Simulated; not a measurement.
# Co4Sc2Sn2, r2SCAN: a self-consistent calculation at fixed positions

Program: an electronic-structure code (development build), plane waves with its own PAW datasets. The cell is strained, with displaced atoms. It was generated, and needn't be a real material.

## Input

Lengths are in Å, energies in eV and positions fractional. Keys for the starting density, mixing and convergence are left out.

```yaml
crystal:
  lattice:
    - [-3.155979, 6.278321, 3.232393]
    - [3.144989, 0.029839, 3.161725]
    - [3.204945, 3.178701, -0.030116]
  atoms:
    - { symbol: Co, position: [0.128478, 0.394557, 0.24311] }
    - { symbol: Co, position: [0.646398, 0.859772, 0.234548] }
    - { symbol: Co, position: [0.34911, 0.100016, 0.789888] }
    - { symbol: Co, position: [0.884119, 0.625745, 0.725845] }
    - { symbol: Sc, position: [0.263136, 0.799016, 0.435408] }
    - { symbol: Sc, position: [0.762168, 0.278687, 0.469832] }
    - { symbol: Sn, position: [0.995045, 0.998797, 0.002152] }
    - { symbol: Sn, position: [0.481371, 0.481783, 0.998797] }
kpoints:
  mp_grid: { grid: [3, 5, 5], shift: [0.5, 0.5, 0.5] }
magnetization:
  spin_polarized: false
scf:
  occupations: { method: fermi_dirac }
  lower_state_search: "off"
hamiltonian:
  pseudopotentials: { kind: paw }
  xc: r2scan
basis:
  ecutwfc: 500
```

## Result

- Free energy: -36885.4971 eV per cell, -4610.6871 eV per atom (its zero depends on the PAW datasets)
- Energy extrapolated to zero smearing: -36885.3564 eV per cell
- Valence electrons: 118
- k-points at the start of the run: 38
- Spin: not polarised

Electrons near each atom are the smooth valence density's integral over a sphere (radii in Å: Co 1.39, Sc 1.40, Sn 1.40). The spheres may overlap, only waves up to 11 Å⁻¹ are summed, and the values aren't ionic charges.

| Atom | Electrons |
|---|---|
| Co 1 | 16.69 |
| Co 2 | 16.61 |
| Co 3 | 16.73 |
| Co 4 | 16.63 |
| Sc 5 | 9.76 |
| Sc 6 | 9.66 |
| Sn 7 | 12.49 |
| Sn 8 | 12.39 |

Long-wave Fourier components of the smooth valence density, as the integral over the cell of the density times exp(-iG·r), in electrons:

| h k l | d, Å | Re | Im |
|---|---|---|---|
| 1 0 0 | 7.342 | 4.03 | -2.27 |
| 1 0 1 | 3.831 | -2.74 | -3.81 |
| 0 1 1 | 3.828 | 5.78 | -0.70 |
| 0 1 0 | 3.816 | 0.35 | 2.67 |
| 0 0 1 | 3.709 | 8.39 | -4.95 |
| 2 0 0 | 3.671 | -2.99 | 4.86 |
| 1 1 1 | 3.663 | 6.84 | 2.87 |
| 1 -1 0 | 3.617 | 5.60 | -2.59 |
| 1 1 0 | 3.194 | -21.8 | -2.89 |
| 1 -1 -1 | 3.177 | -20.4 | 1.29 |
| 2 0 1 | 3.151 | -21.9 | 5.10 |
| 1 0 -1 | 2.958 | -4.80 | -5.36 |
| 2 1 1 | 2.913 | -1.16 | -4.68 |
| 2 -1 0 | 2.872 | -6.32 | 1.36 |

This state isn't known to be the ground state. Spin polarisation was switched off, and a magnetic state may lie much lower.
